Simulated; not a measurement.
# RuBr2, r2SCAN: a self-consistent calculation at fixed positions

Program: an electronic-structure code (development build), plane waves with its own PAW datasets. The cell is a known structure type with other elements put in, then strained and with its atoms displaced. It was generated, and needn't be a real material.

## Input

Lengths are in Å, energies in eV and positions fractional. Keys for the starting density, mixing and convergence are left out.

```yaml
crystal:
  lattice:
    - [3.76786, 0.058653, 0.08912]
    - [-1.833135, 3.249145, -0.135638]
    - [0.146959, -0.173424, 6.268357]
  atoms:
    - { symbol: Ru, position: [0.024025, 0.01079, 0.022938] }
    - { symbol: Br, position: [0.710311, 0.338015, 0.248287] }
    - { symbol: Br, position: [0.339017, 0.653278, 0.756971] }
kpoints:
  mp_grid: { grid: [5, 6, 3], shift: [0.0, 0.0, 0.0] }
magnetization:
  spin_polarized: false
scf:
  occupations: { method: fermi_dirac, width: 0.0678 }
  lower_state_search: "off"
hamiltonian:
  pseudopotentials: { kind: paw }
  xc: r2scan
basis:
  ecutwfc: 500
```

## Result

- Free energy: -11476.6936 eV per cell, -3825.5645 eV per atom (its zero depends on the PAW datasets)
- Energy extrapolated to zero smearing: -11476.6935 eV per cell
- Valence electrons: 30
- k-points at the start of the run: 46
- Spin: not polarised

Electrons near each atom are the smooth valence density's integral over a sphere (radii in Å: Ru 1.40, Br 1.40). The spheres may overlap, only waves up to 11 Å⁻¹ are summed, and the values aren't ionic charges.

| Atom | Electrons |
|---|---|
| Ru 1 | 14.85 |
| Br 2 | 6.15 |
| Br 3 | 6.07 |

Long-wave Fourier components of the smooth valence density, as its integral over the cell times exp(-iG·r), in electrons:

| h k l | d, Å | Re | Im |
|---|---|---|---|
| 0 0 1 | 6.256 | 14.2 | -1.98 |
| 1 0 0 | 3.310 | 7.76 | -1.18 |
| 0 1 0 | 3.273 | 6.76 | -0.80 |
| 1 -1 0 | 3.217 | 6.72 | -0.20 |
| 0 0 2 | 3.128 | 3.53 | -2.71 |
| 0 1 -1 | 2.970 | 14.0 | 0.95 |
| 1 -1 1 | 2.945 | 4.70 | -1.24 |
| 1 0 1 | 2.943 | 13.9 | -3.62 |
| 1 0 -1 | 2.909 | 4.47 | 0.65 |
| 0 1 1 | 2.835 | 4.62 | -2.01 |
| 1 -1 -1 | 2.784 | 12.8 | -0.06 |
| 0 1 -2 | 2.328 | 8.83 | 1.70 |
| 1 -1 2 | 2.324 | 8.28 | -3.01 |
| 1 0 2 | 2.289 | 7.65 | -3.28 |

This state isn't known to be the ground state.
